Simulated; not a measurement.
# O7Sc2Si, RPBE: a self-consistent calculation at fixed positions

Program: an electronic-structure code (development build), plane waves with its own PAW datasets. The cell is a crystal's, with a point defect. It was generated, and needn't be a real material.

## Input

Lengths are in Å, energies in eV and positions fractional. Keys for the starting density, mixing and convergence are left out.

```yaml
crystal:
  lattice:
    - [3.276455, 4.291901, -0.005298]
    - [3.290148, -4.302379, 0.002663]
    - [1.046872, 0.00261, -4.597269]
  atoms:
    - { symbol: O, position: [0.390217, 0.078461, 0.787638] }
    - { symbol: O, position: [0.917798, 0.60449, 0.217662] }
    - { symbol: O, position: [0.607708, 0.924385, 0.218125] }
    - { symbol: O, position: [0.079963, 0.395663, 0.791607] }
    - { symbol: O, position: [0.995479, 0.995586, 0.501661] }
    - { symbol: O, position: [0.38861, 0.392493, 0.275352] }
    - { symbol: O, position: [0.608538, 0.602052, 0.726034] }
    - { symbol: Sc, position: [0.303198, 0.693492, 0.003769] }
    - { symbol: Sc, position: [0.683568, 0.313697, 0.003821] }
    - { symbol: Si, position: [0.783345, 0.779268, 0.406041] }
kpoints:
  mp_grid: { grid: [4, 4, 4], shift: [0.5, 0.5, 0.5] }
magnetization:
  spin_polarized: false
scf:
  occupations: { method: cold, width: 0.0136 }
  lower_state_search: "off"
hamiltonian:
  pseudopotentials: { kind: paw }
  xc: rpbe
basis:
  ecutwfc: 420
```

## Result

- Free energy: -8904.5412 eV per cell, -890.4541 eV per atom (its zero depends on the PAW datasets)
- Energy extrapolated to zero smearing: -8904.5410 eV per cell
- Valence electrons: 68
- k-points at the start of the run: 32
- Spin: not polarised

Electrons near each atom are the smooth valence density's integral over a sphere (radii in Å: O 0.95, Sc 1.40, Si 1.40). The spheres may overlap, only waves up to 11 Å⁻¹ are summed, and the values aren't ionic charges.

| Atom | Electrons |
|---|---|
| O 1 | 5.41 |
| O 2 | 5.85 |
| O 3 | 5.80 |
| O 4 | 5.40 |
| O 5 | 5.62 |
| O 6 | 5.44 |
| O 7 | 5.78 |
| Sc 8 | 9.83 |
| Sc 9 | 9.89 |
| Si 10 | 7.21 |

Long-wave Fourier components of the smooth valence density, as its integral over the cell times exp(-iG·r), in electrons:

| h k l | d, Å | Re | Im |
|---|---|---|---|
| 0 1 0 | 5.143 | -8.08 | 2.37 |
| 1 0 0 | 5.125 | -7.70 | 2.14 |
| 0 0 1 | 4.597 | 12.4 | -1.65 |
| 1 -1 0 | 4.297 | -2.10 | -0.97 |
| 0 1 1 | 3.777 | -4.08 | -1.61 |
| 1 0 1 | 3.775 | -3.70 | -1.86 |
| 1 1 0 | 3.201 | 0.45 | 0.97 |
| 0 1 -1 | 3.160 | -13.1 | -0.94 |
| 1 0 -1 | 3.153 | -13.0 | -1.30 |
| 1 -1 1 | 3.142 | -17.6 | -0.54 |
| 1 -1 -1 | 3.136 | -18.2 | -0.48 |
| 1 1 1 | 2.953 | 16.2 | 0.40 |
| 1 -2 0 | 2.618 | 6.31 | 0.42 |
| 2 -1 0 | 2.611 | 6.80 | 1.67 |

This state isn't known to be the ground state.
